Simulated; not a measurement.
# N6FeC6Cu3, r2SCAN: a self-consistent calculation at fixed positions

Program: an electronic-structure code (development build), plane waves with its own PAW datasets. The cell is a known structure type with other elements put in, at an estimated volume. It was generated, and needn't be a real material.

## Input

Lengths are in Å, energies in eV and positions fractional. Keys for the starting density, mixing and convergence are left out.

```yaml
crystal:
  lattice:
    - [6.501468, 0.0, 0.0]
    - [-3.250734, 5.630441, 0.0]
    - [0.0, 0.0, 7.278098]
  atoms:
    - { symbol: "N", position: [0.34271, 0.0, 0.26911] }
    - { symbol: "N", position: [0.0, 0.34271, 0.26911] }
    - { symbol: "N", position: [0.65729, 0.65729, 0.26911] }
    - { symbol: "N", position: [0.0, 0.65729, 0.73089] }
    - { symbol: "N", position: [0.65729, 0.0, 0.73089] }
    - { symbol: "N", position: [0.34271, 0.34271, 0.73089] }
    - { symbol: Fe, position: [0.0, 0.0, 0.0] }
    - { symbol: C, position: [0.22468, 0.0, 0.15765] }
    - { symbol: C, position: [0.0, 0.22468, 0.15765] }
    - { symbol: C, position: [0.77532, 0.77532, 0.15765] }
    - { symbol: C, position: [0.0, 0.77532, 0.84235] }
    - { symbol: C, position: [0.77532, 0.0, 0.84235] }
    - { symbol: C, position: [0.22468, 0.22468, 0.84235] }
    - { symbol: Cu, position: [0.5, 0.0, 0.5] }
    - { symbol: Cu, position: [0.0, 0.5, 0.5] }
    - { symbol: Cu, position: [0.5, 0.5, 0.5] }
kpoints:
  mp_grid: { grid: [3, 3, 3], shift: [0.0, 0.0, 0.5] }
magnetization:
  spin_polarized: false
scf:
  occupations: { method: fermi_dirac }
  lower_state_search: "off"
hamiltonian:
  pseudopotentials: { kind: paw }
  xc: r2scan
basis:
  ecutwfc: 500
```

## Result

- Free energy: -28191.2295 eV per cell, -1761.9518 eV per atom (its zero depends on the PAW datasets)
- Energy extrapolated to zero smearing: -28191.0904 eV per cell
- Valence electrons: 127
- k-points at the start of the run: 7
- Spin: not polarised

Electrons near each atom are the smooth valence density's integral over a sphere (radii in Å: N 1.02, Fe 1.40, C 1.06, Cu 1.40). The spheres may overlap, only waves up to 11 Å⁻¹ are summed, and the values aren't ionic charges.

| Atom | Electrons |
|---|---|
| N 1 | 5.49 |
| N 2 | 5.49 |
| N 3 | 5.49 |
| N 4 | 5.49 |
| N 5 | 5.49 |
| N 6 | 5.49 |
| Fe 7 | 17.84 |
| C 8 | 4.85 |
| C 9 | 4.85 |
| C 10 | 4.85 |
| C 11 | 4.85 |
| C 12 | 4.85 |
| C 13 | 4.85 |
| Cu 14 | 18.39 |
| Cu 15 | 18.39 |
| Cu 16 | 18.39 |

Long-wave Fourier components of the smooth valence density, as its integral over the cell times exp(-iG·r), in electrons:

| h k l | d, Å | Re | Im |
|---|---|---|---|
| 0 0 1 | 7.278 | -30.2 | 0.00 |
| 0 1 0 | 5.630 | 4.97 | 0.00 |
| 1 0 0 | 5.630 | 4.97 | 0.00 |
| 1 -1 0 | 5.630 | 4.97 | 0.00 |
| 0 1 1 | 4.453 | 34.6 | 0.00 |
| 0 1 -1 | 4.453 | 34.6 | 0.00 |
| 1 0 1 | 4.453 | 34.6 | 0.00 |
| 1 0 -1 | 4.453 | 34.6 | 0.00 |
| 1 -1 1 | 4.453 | 34.6 | 0.00 |
| 1 -1 -1 | 4.453 | 34.6 | 0.00 |
| 0 0 2 | 3.639 | 30.6 | 0.00 |
| 1 1 0 | 3.251 | -16.8 | 0.00 |
| 1 -2 0 | 3.251 | -16.8 | 0.00 |
| 2 -1 0 | 3.251 | -16.8 | 0.00 |

This state isn't known to be the ground state.
